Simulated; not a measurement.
# AuP2F12, a composed functional: a self-consistent calculation at fixed positions

Program: an electronic-structure code (development build), plane waves with its own PAW datasets. The cell is a known structure type with other elements put in, at an estimated volume. It was generated, and needn't be a real material.

## Input

Lengths are in Å, energies in eV and positions fractional. Keys for the starting density, mixing and convergence are left out.

```yaml
crystal:
  lattice:
    - [5.000647, 0.0, 0.0]
    - [2.18764, 4.75408, 0.0]
    - [0.14373, 2.206258, 8.107596]
  atoms:
    - { symbol: Au, position: [0.5, 0.5, 0.5] }
    - { symbol: P, position: [0.73221, 0.01298, 0.234] }
    - { symbol: P, position: [0.26779, 0.98702, 0.766] }
    - { symbol: F, position: [0.3479, 0.2279, 0.2258] }
    - { symbol: F, position: [0.6521, 0.7721, 0.7742] }
    - { symbol: F, position: [0.7739, 0.2253, 0.3719] }
    - { symbol: F, position: [0.2261, 0.7747, 0.6281] }
    - { symbol: F, position: [0.6906, 0.773, 0.1338] }
    - { symbol: F, position: [0.3094, 0.227, 0.8662] }
    - { symbol: F, position: [0.7935, 0.2401, 0.0606] }
    - { symbol: F, position: [0.2065, 0.7599, 0.9394] }
    - { symbol: F, position: [0.6922, 0.7728, 0.431] }
    - { symbol: F, position: [0.3078, 0.2272, 0.569] }
    - { symbol: F, position: [0.1209, 0.792, 0.2899] }
    - { symbol: F, position: [0.8791, 0.208, 0.7101] }
kpoints:
  mp_grid: { grid: [4, 4, 3], shift: [0.0, 0.0, 0.5] }
magnetization:
  spin_polarized: false
scf:
  occupations: { method: fermi_dirac }
  lower_state_search: "off"
hamiltonian:
  pseudopotentials: { kind: paw }
  xc:
    exchange: { pbe: { weight: 1.0, kappa: 0.666, mu: 0.1292 } }
    correlation: pbe
basis:
  ecutwfc: 420
```

## Result

- Free energy: -24060.9745 eV per cell, -1604.0650 eV per atom (its zero depends on the PAW datasets)
- Energy extrapolated to zero smearing: -24060.9244 eV per cell
- Valence electrons: 113
- k-points at the start of the run: 26
- Spin: not polarised

Electrons near each atom are the smooth valence density's integral over a sphere (radii in Å: Au 1.40, P 1.39, F 0.96). The spheres may overlap, only waves up to 11 Å⁻¹ are summed, and the values aren't ionic charges.

| Atom | Electrons |
|---|---|
| Au 1 | 17.95 |
| P 2 | 6.56 |
| P 3 | 6.56 |
| F 4 | 6.65 |
| F 5 | 6.65 |
| F 6 | 6.70 |
| F 7 | 6.70 |
| F 8 | 6.65 |
| F 9 | 6.65 |
| F 10 | 6.64 |
| F 11 | 6.64 |
| F 12 | 6.71 |
| F 13 | 6.71 |
| F 14 | 6.68 |
| F 15 | 6.68 |

Long-wave Fourier components of the smooth valence density, as its integral over the cell times exp(-iG·r), in electrons:

| h k l | d, Å | Re | Im |
|---|---|---|---|
| 0 0 1 | 8.108 | -17.8 | 0.00 |
| 0 1 0 | 4.587 | 1.82 | 0.00 |
| 0 1 1 | 4.535 | 13.8 | 0.00 |
| 1 0 0 | 4.521 | -17.3 | 0.00 |
| 1 1 0 | 4.254 | 14.2 | 0.00 |
| 1 0 -1 | 4.123 | 0.72 | 0.00 |
| 0 0 2 | 4.054 | 2.08 | 0.00 |
| 1 1 1 | 4.027 | -0.68 | 0.00 |
| 1 0 1 | 3.795 | 25.3 | 0.00 |
| 0 1 -1 | 3.607 | 12.1 | 0.00 |
| 1 1 -1 | 3.551 | -23.0 | 0.00 |
| 0 1 2 | 3.533 | -22.4 | 0.00 |
| 1 1 2 | 3.187 | 12.0 | 0.00 |
| 1 0 -2 | 3.175 | -13.2 | 0.00 |

This state isn't known to be the ground state.
